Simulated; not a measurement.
# CuS, PBE: a self-consistent calculation at fixed positions

Program: an electronic-structure code (development build), plane waves with its own PAW datasets. The system is an isolated atom, molecule or cluster in a periodic box.

## Input

Lengths are in Å, energies in eV and positions fractional. Keys for the starting density, mixing and convergence are left out.

```yaml
crystal:
  lattice:
    - [11.61339, 0.0, 0.0]
    - [0.0, 9.173358, 0.0]
    - [0.0, 0.0, 9.618433]
  atoms:
    - { symbol: Cu, position: [0.01533, 0.093372, 0.370427] }
    - { symbol: S, position: [0.186521, 0.240454, 0.530719] }
kpoints:
  mp_grid: { grid: [1, 1, 1], shift: [0.0, 0.0, 0.0] }
magnetization:
  spin_polarized: false
scf:
  occupations: { method: fermi_dirac }
  lower_state_search: "off"
hamiltonian:
  pseudopotentials: { kind: paw }
  xc: pbe
basis:
  ecutwfc: 420
```

## Result

- Free energy: -7522.1597 eV per cell, -3761.0798 eV per atom (its zero depends on the PAW datasets)
- Energy extrapolated to zero smearing: -7522.0460 eV per cell
- Valence electrons: 25
- k-points at the start of the run: 1
- Spin: not polarised

Electrons near each atom are the smooth valence density's integral over a sphere (radii in Å: Cu 1.40, S 1.32). The spheres may overlap, only waves up to 11 Å⁻¹ are summed, and the values aren't ionic charges.

| Atom | Electrons |
|---|---|
| Cu 1 | 17.82 |
| S 2 | 4.81 |

Long-wave Fourier components of the smooth valence density, as its integral over the cell times exp(-iG·r), in electrons:

| h k l | d, Å | Re | Im |
|---|---|---|---|
| 1 0 0 | 11.613 | 20.6 | -7.25 |
| 0 0 1 | 9.618 | -18.1 | -12.1 |
| 0 1 0 | 9.173 | 15.4 | -15.7 |
| 1 0 1 | 7.408 | -14.7 | -6.38 |
| 1 0 -1 | 7.408 | -13.9 | 18.5 |
| 1 1 0 | 7.199 | 8.97 | -13.7 |
| 1 -1 0 | 7.199 | 20.7 | 10.1 |
| 0 1 1 | 6.638 | -16.6 | 1.27 |
| 0 1 -1 | 6.638 | -4.27 | 22.4 |
| 2 0 0 | 5.807 | 13.6 | -6.95 |
| 1 1 1 | 5.763 | -12.5 | -0.76 |
| 1 1 -1 | 5.763 | 2.60 | 20.2 |
| 1 -1 1 | 5.763 | -9.40 | -17.4 |
| 1 -1 -1 | 5.763 | -20.6 | 3.03 |

This state isn't known to be the ground state.
